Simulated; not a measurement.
# Fe2Br4, PBEsol: a self-consistent calculation at fixed positions

Program: an electronic-structure code (development build), plane waves with its own PAW datasets. The cell is a slab in vacuum. It was generated, and needn't be a real material.

## Input

Lengths are in Å, energies in eV and positions fractional. Keys for the starting density, mixing and convergence are left out.

```yaml
crystal:
  lattice:
    - [6.394817, 0.0, 0.0]
    - [-0.037739, 3.853127, 0.0]
    - [0.0, 0.0, 22.15417066]
  atoms:
    - { symbol: Fe, position: [0.981671, 0.801607, 0.41651116] }
    - { symbol: Fe, position: [0.98975, 0.214332, 0.56184622] }
    - { symbol: Br, position: [0.281354, 0.173547, 0.38367494] }
    - { symbol: Br, position: [0.266684, 0.765382, 0.50656464] }
    - { symbol: Br, position: [0.717063, 0.244236, 0.47403187] }
    - { symbol: Br, position: [0.780263, 0.793435, 0.61632507] }
kpoints:
  mp_grid: { grid: [3, 5, 1], shift: [0.5, 0.0, 0.0] }
magnetization:
  spin_polarized: false
scf:
  occupations: { method: fermi_dirac }
  lower_state_search: "off"
hamiltonian:
  pseudopotentials: { kind: paw }
  xc: pbesol
efield:
  axis: 3
  dipole_correction: true
  amplitude: 0.28
basis:
  ecutwfc: 420
```

## Result

- Free energy: -19839.5345 eV per cell, -3306.5891 eV per atom (its zero depends on the PAW datasets)
- Energy extrapolated to zero smearing: -19839.2206 eV per cell
- Valence electrons: 60
- k-points at the start of the run: 8
- Spin: not polarised

Electrons near each atom are the smooth valence density's integral over a sphere (radii in Å: Fe 1.40, Br 1.40). The spheres may overlap, only waves up to 11 Å⁻¹ are summed, and the values aren't ionic charges.

| Atom | Electrons |
|---|---|
| Fe 1 | 14.95 |
| Fe 2 | 15.04 |
| Br 3 | 5.98 |
| Br 4 | 5.93 |
| Br 5 | 5.94 |
| Br 6 | 5.98 |

Long-wave Fourier components of the smooth valence density, as the integral over the cell of the density times exp(-iG·r), in electrons:

| h k l | d, Å | Re | Im |
|---|---|---|---|
| 0 0 1 | 22.154 | -52.3 | -2.83 |
| 0 0 2 | 11.077 | 32.9 | 4.18 |
| 0 0 3 | 7.385 | -10.1 | -3.31 |
| 1 0 0 | 6.394 | 27.2 | 2.43 |
| 1 0 1 | 6.144 | -30.0 | -2.19 |
| 1 0 -1 | 6.144 | -18.1 | -2.02 |
| 0 0 4 | 5.538 | -7.75 | 0.43 |
| 1 0 2 | 5.538 | 23.3 | 1.08 |
| 1 0 -2 | 5.538 | 7.75 | 1.27 |
| 1 0 3 | 4.834 | -8.40 | 1.05 |
| 1 0 -3 | 4.834 | 0.34 | -0.72 |
| 0 0 5 | 4.431 | 16.8 | 3.43 |
| 1 0 4 | 4.186 | -9.30 | -4.19 |
| 1 0 -4 | 4.186 | -5.52 | 1.01 |

This state isn't known to be the ground state. Spin polarisation was switched off, and a magnetic state may lie much lower.
